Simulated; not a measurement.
# Se2Na2Cu2, r2SCAN with spin-orbit coupling: a self-consistent calculation at fixed positions

Program: an electronic-structure code (development build), plane waves with its own PAW datasets. The cell matches entry 7221370 of the Crystallography Open Database, at 1.027 times its volume per atom.

## Input

Lengths are in Å, energies in eV and positions fractional. Keys for the starting density, mixing and convergence are left out.

```yaml
crystal:
  lattice:
    - [4.136975, 0.0, 0.0]
    - [0.0, 4.136975, 0.0]
    - [0.0, 0.0, 6.881504]
  atoms:
    - { symbol: Se, position: [0.25, 0.25, 0.723] }
    - { symbol: Se, position: [0.75, 0.75, 0.277] }
    - { symbol: Na, position: [0.25, 0.25, 0.151] }
    - { symbol: Na, position: [0.75, 0.75, 0.849] }
    - { symbol: Cu, position: [0.75, 0.25, 0.5], spin: 1, spin_axis: [0.0, 0.0, 1.0] }
    - { symbol: Cu, position: [0.25, 0.75, 0.5], spin: 1, spin_axis: [0.0, 0.0, 1.0] }
kpoints:
  mp_grid: { grid: [4, 4, 3], shift: [0.0, 0.0, 0.0] }
magnetization:
  noncollinear: true
  spin_orbit: true
scf:
  occupations: { method: fermi_dirac }
hamiltonian:
  pseudopotentials: { kind: paw_fr }
  xc: r2scan
basis:
  ecutwfc: 500
```

## Result

- Free energy: -27190.0765 eV per cell, -4531.6794 eV per atom (its zero depends on the PAW datasets)
- Energy extrapolated to zero smearing: -27190.0725 eV per cell
- Valence electrons: 88
- k-points at the start of the run: 12
- Spin: spinor wavefunctions, with every site's spin moment under 0.01 μB

Electrons near each atom are the smooth valence density's integral over a sphere (radii in Å: Se 1.40, Na 1.40, Cu 1.40). The spheres may overlap, only waves up to 11 Å⁻¹ are summed, and the values aren't ionic charges.

| Atom | Electrons |
|---|---|
| Se 1 | 15.21 |
| Se 2 | 15.21 |
| Na 3 | 8.31 |
| Na 4 | 8.31 |
| Cu 5 | 18.45 |
| Cu 6 | 18.45 |

Long-wave Fourier components of the smooth valence density, as its integral over the cell times exp(-iG·r), in electrons:

| h k l | d, Å | Re | Im |
|---|---|---|---|
| 0 0 1 | 6.881 | -31.2 | 0.00 |
| 0 1 1 | 3.546 | 12.3 | 0.00 |
| 0 1 -1 | 3.546 | -12.3 | 0.00 |
| 1 0 1 | 3.546 | 12.3 | 0.00 |
| 1 0 -1 | 3.546 | -12.3 | 0.00 |
| 0 0 2 | 3.441 | 3.85 | 0.00 |
| 1 1 0 | 2.925 | -5.75 | 0.00 |
| 1 -1 0 | 2.925 | 5.75 | 0.00 |
| 1 1 1 | 2.692 | -31.8 | 0.00 |
| 1 1 -1 | 2.692 | -31.8 | 0.00 |
| 1 -1 1 | 2.692 | 31.8 | 0.00 |
| 1 -1 -1 | 2.692 | 31.8 | 0.00 |
| 0 1 2 | 2.645 | -18.5 | 0.00 |
| 0 1 -2 | 2.645 | 18.5 | 0.00 |

This state isn't known to be the ground state.
